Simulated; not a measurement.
# Nb3Mn2Si3, LDA +U: a self-consistent calculation at fixed positions

Program: an electronic-structure code (development build), plane waves with its own PAW datasets. The cell is a crystal's, with a point defect. It was generated, and needn't be a real material.

## Input

Lengths are in Å, energies in eV and positions fractional. Keys for the starting density, mixing and convergence are left out.

```yaml
crystal:
  lattice:
    - [6.363088, -0.035982, -0.062999]
    - [-3.212705, 5.661986, -0.020476]
    - [-0.034887, -0.033235, 3.610102]
  atoms:
    - { symbol: Nb, position: [0.578888, 0.99008, 0.486846] }
    - { symbol: Nb, position: [0.430227, 0.400325, 0.504833] }
    - { symbol: Nb, position: [0.995723, 0.593058, 0.498347] }
    - { symbol: Mn, position: [0.245633, 0.011424, 0.005991] }
    - { symbol: Mn, position: [0.00545, 0.25403, 0.00958] }
    - { symbol: Si, position: [0.311929, 0.632407, 0.99232] }
    - { symbol: Si, position: [0.687753, 0.327502, 0.98001] }
    - { symbol: Si, position: [0.003067, 0.998234, 0.54658] }
kpoints:
  mp_grid: { grid: [3, 3, 5], shift: [0.0, 0.0, 0.5] }
magnetization:
  spin_polarized: false
scf:
  occupations: { method: fermi_dirac }
  lower_state_search: "off"
hamiltonian:
  pseudopotentials: { kind: paw }
  xc: lda
  hubbard:
    projectors: all-electron-ortho-atomic
    sites: [{ species: Mn, l: d, u_eff: 6.04 }]
basis:
  ecutwfc: 420
```

## Result

- Free energy: -22825.6157 eV per cell, -2853.2020 eV per atom (its zero depends on the PAW datasets)
- Energy extrapolated to zero smearing: -22825.5277 eV per cell
- Valence electrons: 81
- k-points at the start of the run: 23
- Spin: not polarised

Electrons near each atom are the smooth valence density's integral over a sphere (radii in Å: Nb 1.40, Mn 1.40, Si 1.40). The spheres may overlap, only waves up to 11 Å⁻¹ are summed, and the values aren't ionic charges.

| Atom | Electrons |
|---|---|
| Nb 1 | 11.28 |
| Nb 2 | 11.34 |
| Nb 3 | 11.42 |
| Mn 4 | 14.82 |
| Mn 5 | 14.96 |
| Si 6 | 3.78 |
| Si 7 | 3.93 |
| Si 8 | 3.80 |

Eigenvalues of the Hubbard occupation matrices (for one spin):

- Mn 4 3d: 0.14 0.18 0.85 0.86 0.88
- Mn 5 3d: 0.12 0.29 0.84 0.85 0.86

Long-wave Fourier components of the smooth valence density, as its integral over the cell times exp(-iG·r), in electrons:

| h k l | d, Å | Re | Im |
|---|---|---|---|
| 0 1 0 | 5.643 | 5.71 | -14.4 |
| 1 -1 0 | 5.569 | -5.94 | -2.09 |
| 1 0 0 | 5.515 | 6.10 | -12.9 |
| 0 0 1 | 3.609 | 0.59 | -0.82 |
| 1 -2 0 | 3.255 | -13.4 | 4.76 |
| 1 1 0 | 3.222 | -6.60 | -8.04 |
| 2 -1 0 | 3.181 | -15.6 | -3.25 |
| 0 1 -1 | 3.066 | 12.7 | -10.9 |
| 1 0 -1 | 3.057 | 14.4 | -11.2 |
| 1 -1 -1 | 3.040 | 2.90 | 1.00 |
| 1 -1 1 | 3.018 | 4.16 | 2.83 |
| 0 1 1 | 3.015 | 11.9 | -12.3 |
| 1 0 1 | 2.984 | 13.9 | -11.3 |
| 0 2 0 | 2.821 | 10.7 | -0.13 |

This state isn't known to be the ground state.
